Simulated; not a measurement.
# K3NaI3Cl, revPBE0: a self-consistent calculation at fixed positions

Program: an electronic-structure code (development build), plane waves with its own PAW datasets. The cell is a crystal's, with a point defect. It was generated, and needn't be a real material.

## Input

Lengths are in Å, energies in eV and positions fractional. Keys for the starting density, mixing and convergence are left out.

```yaml
crystal:
  lattice:
    - [6.963952, -0.005775, 0.005447]
    - [-0.005775, 6.987947, 0.000832]
    - [0.005447, 0.000832, 6.991436]
  atoms:
    - { symbol: K, position: [0.005137, 0.983862, 0.995678] }
    - { symbol: Na, position: [0.42784, 0.49186, 0.988413] }
    - { symbol: K, position: [0.530853, 0.983219, 0.508298] }
    - { symbol: K, position: [0.009934, 0.489581, 0.493374] }
    - { symbol: I, position: [0.993018, 0.43055, 0.008356] }
    - { symbol: I, position: [0.998976, 0.962545, 0.513185] }
    - { symbol: I, position: [0.491649, 0.013275, 0.959549] }
    - { symbol: Cl, position: [0.46267, 0.487675, 0.456326] }
kpoints:
  mp_grid: { grid: [2, 2, 2], shift: [0, 0, 0] }
magnetization:
  spin_polarized: false
scf:
  occupations: { method: gaussian, width: 0.2467 }
hamiltonian:
  pseudopotentials: { kind: paw }
  xc: revpbe0
basis:
  ecutwfc: 420
```

## Result

The hybrid ran on the mesh above. Its free energy and density were then corrected to a 3×3×3 mesh, by adding the change that a revPBE run showed between the two meshes.

- Free energy: -29771.4017 eV per cell, -3721.4252 eV per atom (its zero depends on the PAW datasets)
- Valence electrons: 94
- k-points at the start of the run: 8
- Spin: not polarised

Electrons near each atom are the smooth valence density's integral over a sphere (radii in Å: K 1.40, Na 1.40, I 1.40, Cl 1.28). The spheres may overlap, only waves up to 11 Å⁻¹ are summed, and the values aren't ionic charges.

| Atom | Electrons |
|---|---|
| K 1 | 7.84 |
| Na 2 | 8.10 |
| K 3 | 7.82 |
| K 4 | 7.81 |
| I 5 | 15.18 |
| I 6 | 15.18 |
| I 7 | 15.17 |
| Cl 8 | 6.21 |

Long-wave Fourier components of the smooth valence density, as its integral over the cell times exp(-iG·r), in electrons:

| h k l | d, Å | Re | Im |
|---|---|---|---|
| 0 0 1 | 6.991 | 9.17 | 3.48 |
| 0 1 0 | 6.988 | 9.52 | -4.05 |
| 1 0 0 | 6.964 | 9.70 | -4.38 |
| 0 1 1 | 4.943 | -8.37 | -2.68 |
| 0 1 -1 | 4.942 | -7.47 | -16.9 |
| 1 0 1 | 4.938 | -8.17 | -5.91 |
| 1 -1 0 | 4.937 | -7.00 | 6.18 |
| 1 0 -1 | 4.930 | -8.18 | -0.89 |
| 1 1 0 | 4.929 | -7.52 | 3.89 |
| 1 -1 1 | 4.035 | -14.8 | 2.39 |
| 1 -1 -1 | 4.031 | -16.5 | 6.91 |
| 1 1 1 | 4.031 | -15.6 | -8.79 |
| 1 1 -1 | 4.026 | -14.5 | -4.18 |
| 0 0 2 | 3.496 | 60.4 | 5.96 |

This state isn't known to be the ground state.
